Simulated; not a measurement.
# F6In2, BLYP: a self-consistent calculation at fixed positions

Program: an electronic-structure code (development build), plane waves with its own PAW datasets. The cell is strained, with displaced atoms. It was generated, and needn't be a real material.

## Input

Lengths are in Å, energies in eV and positions fractional. Keys for the starting density, mixing and convergence are left out.

```yaml
crystal:
  lattice:
    - [1.505233, -4.483353, -0.011786]
    - [-0.062273, 2.440244, -4.124785]
    - [6.094578, 4.317153, 0.029446]
  atoms:
    - { symbol: F, position: [0.827404, 0.756076, 0.752329] }
    - { symbol: F, position: [0.249389, 0.33377, 0.745031] }
    - { symbol: F, position: [0.66549, 0.165352, 0.753454] }
    - { symbol: F, position: [0.156133, 0.251508, 0.241442] }
    - { symbol: F, position: [0.73307, 0.659366, 0.233494] }
    - { symbol: F, position: [0.3349, 0.837983, 0.246845] }
    - { symbol: In, position: [0.98992, 0.996225, 0.001571] }
    - { symbol: In, position: [0.492658, 0.491637, 0.49515] }
kpoints:
  mp_grid: { grid: [5, 4, 3], shift: [0.5, 0.0, 0.0] }
magnetization:
  spin_polarized: false
scf:
  occupations: { method: fermi_dirac }
  lower_state_search: "off"
hamiltonian:
  pseudopotentials: { kind: paw }
  xc: blyp
basis:
  ecutwfc: 420
```

## Result

- Free energy: -16091.1511 eV per cell, -2011.3939 eV per atom (its zero depends on the PAW datasets)
- Energy extrapolated to zero smearing: -16091.1385 eV per cell
- Valence electrons: 68
- k-points at the start of the run: 31
- Spin: not polarised

Electrons near each atom are the smooth valence density's integral over a sphere (radii in Å: F 0.96, In 1.40). The spheres may overlap, only waves up to 11 Å⁻¹ are summed, and the values aren't ionic charges.

| Atom | Electrons |
|---|---|
| F 1 | 6.64 |
| F 2 | 6.64 |
| F 3 | 6.63 |
| F 4 | 6.65 |
| F 5 | 6.65 |
| F 6 | 6.63 |
| In 7 | 11.06 |
| In 8 | 10.97 |

Long-wave Fourier components of the smooth valence density, as its integral over the cell times exp(-iG·r), in electrons:

| h k l | d, Å | Re | Im |
|---|---|---|---|
| 0 0 1 | 7.050 | 1.27 | -0.40 |
| 0 1 0 | 4.133 | 0.14 | -0.45 |
| 1 0 0 | 4.068 | -0.58 | 0.45 |
| 1 -1 -1 | 3.995 | 0.34 | 0.21 |
| 1 -1 0 | 3.872 | 26.6 | 1.34 |
| 0 1 1 | 3.859 | 26.1 | 1.68 |
| 1 0 -1 | 3.838 | 26.3 | 1.29 |
| 0 0 2 | 3.525 | -19.2 | -1.71 |
| 0 1 -1 | 3.330 | 7.67 | 0.52 |
| 1 0 1 | 3.276 | 7.50 | 1.78 |
| 1 -1 -2 | 3.181 | 7.14 | 0.68 |
| 1 -1 1 | 3.002 | 0.59 | 0.08 |
| 1 0 -2 | 2.941 | 0.73 | 0.68 |
| 0 1 2 | 2.936 | 0.14 | 0.23 |

This state isn't known to be the ground state.
